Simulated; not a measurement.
# Sb4Ag2Ce2Y2Pd6, PBE: a self-consistent calculation at fixed positions

Program: an electronic-structure code (development build), plane waves with its own PAW datasets. The cell is a stack of two films. It was generated, and needn't be a real material.

## Input

Lengths are in Å, energies in eV and positions fractional. Keys for the starting density, mixing and convergence are left out.

```yaml
crystal:
  lattice:
    - [4.295538, -0.083611, 0.045719]
    - [-0.083611, 4.276818, -0.019142]
    - [0.209466, -0.087703, 20.000027]
  atoms:
    - { symbol: Sb, position: [0.001627, 0.013849, 0.351387] }
    - { symbol: Sb, position: [0.449285, 0.483819, 0.371452] }
    - { symbol: Ag, position: [0.89091, 0.00621, 0.047518] }
    - { symbol: Ag, position: [0.44011, 0.546345, 0.038388] }
    - { symbol: Sb, position: [0.592829, 0.922664, 0.140122] }
    - { symbol: Sb, position: [0.035603, 0.484973, 0.543002] }
    - { symbol: Ce, position: [0.546226, 0.909702, 0.492781] }
    - { symbol: Ce, position: [0.938771, 0.44992, 0.198134] }
    - { symbol: "Y", position: [0.150258, 0.187463, 0.646533] }
    - { symbol: "Y", position: [0.1467, 0.16179, 0.844791] }
    - { symbol: Pd, position: [0.604627, 0.164416, 0.743925] }
    - { symbol: Pd, position: [0.653281, 0.22815, 0.930601] }
    - { symbol: Pd, position: [0.640227, 0.710404, 0.640759] }
    - { symbol: Pd, position: [0.586659, 0.673157, 0.835464] }
    - { symbol: Pd, position: [0.188305, 0.704113, 0.737845] }
    - { symbol: Pd, position: [0.140233, 0.716031, 0.942373] }
kpoints:
  mp_grid: { grid: [4, 4, 1], shift: [0.5, 0.0, 0.5] }
magnetization:
  spin_polarized: false
scf:
  occupations: { method: cold, width: 0.1538 }
  lower_state_search: "off"
hamiltonian:
  pseudopotentials: { kind: paw }
  xc: pbe
basis:
  ecutwfc: 420
```

## Result

- Free energy: -103809.1932 eV per cell, -6488.0746 eV per atom (its zero depends on the PAW datasets)
- Energy extrapolated to zero smearing: -103809.1716 eV per cell
- Valence electrons: 252
- k-points at the start of the run: 8
- Spin: not polarised

Electrons near each atom are the smooth valence density's integral over a sphere (radii in Å: Sb 1.40, Ag 1.40, Ce 1.40, Y 1.40, Pd 1.40). The spheres may overlap, only waves up to 11 Å⁻¹ are summed, and the values aren't ionic charges.

| Atom | Electrons |
|---|---|
| Sb 1 | 13.09 |
| Sb 2 | 13.14 |
| Ag 3 | 18.33 |
| Ag 4 | 18.15 |
| Sb 5 | 13.57 |
| Sb 6 | 13.45 |
| Ce 7 | 9.37 |
| Ce 8 | 9.33 |
| Y 9 | 9.15 |
| Y 10 | 9.04 |
| Pd 11 | 17.34 |
| Pd 12 | 17.27 |
| Pd 13 | 17.31 |
| Pd 14 | 17.31 |
| Pd 15 | 17.37 |
| Pd 16 | 17.30 |

Long-wave Fourier components of the smooth valence density, as its integral over the cell times exp(-iG·r), in electrons:

| h k l | d, Å | Re | Im |
|---|---|---|---|
| 0 0 1 | 19.996 | 32.6 | 44.3 |
| 0 0 2 | 9.998 | 9.86 | 0.82 |
| 0 0 3 | 6.665 | 23.1 | -19.0 |
| 0 0 4 | 4.999 | -8.50 | -4.16 |
| 1 0 0 | 4.292 | -18.4 | 12.0 |
| 0 1 0 | 4.274 | -2.77 | 22.7 |
| 1 0 1 | 4.215 | -4.03 | -4.31 |
| 0 1 -1 | 4.187 | 18.6 | 9.41 |
| 1 0 -1 | 4.179 | -13.8 | 23.3 |
| 0 1 1 | 4.173 | -1.16 | -3.79 |
| 0 0 5 | 3.999 | 0.93 | 22.5 |
| 1 0 2 | 3.974 | 19.5 | -1.51 |
| 0 1 -2 | 3.942 | -17.0 | 6.04 |
| 0 1 2 | 3.918 | 4.64 | -1.31 |

This state isn't known to be the ground state.
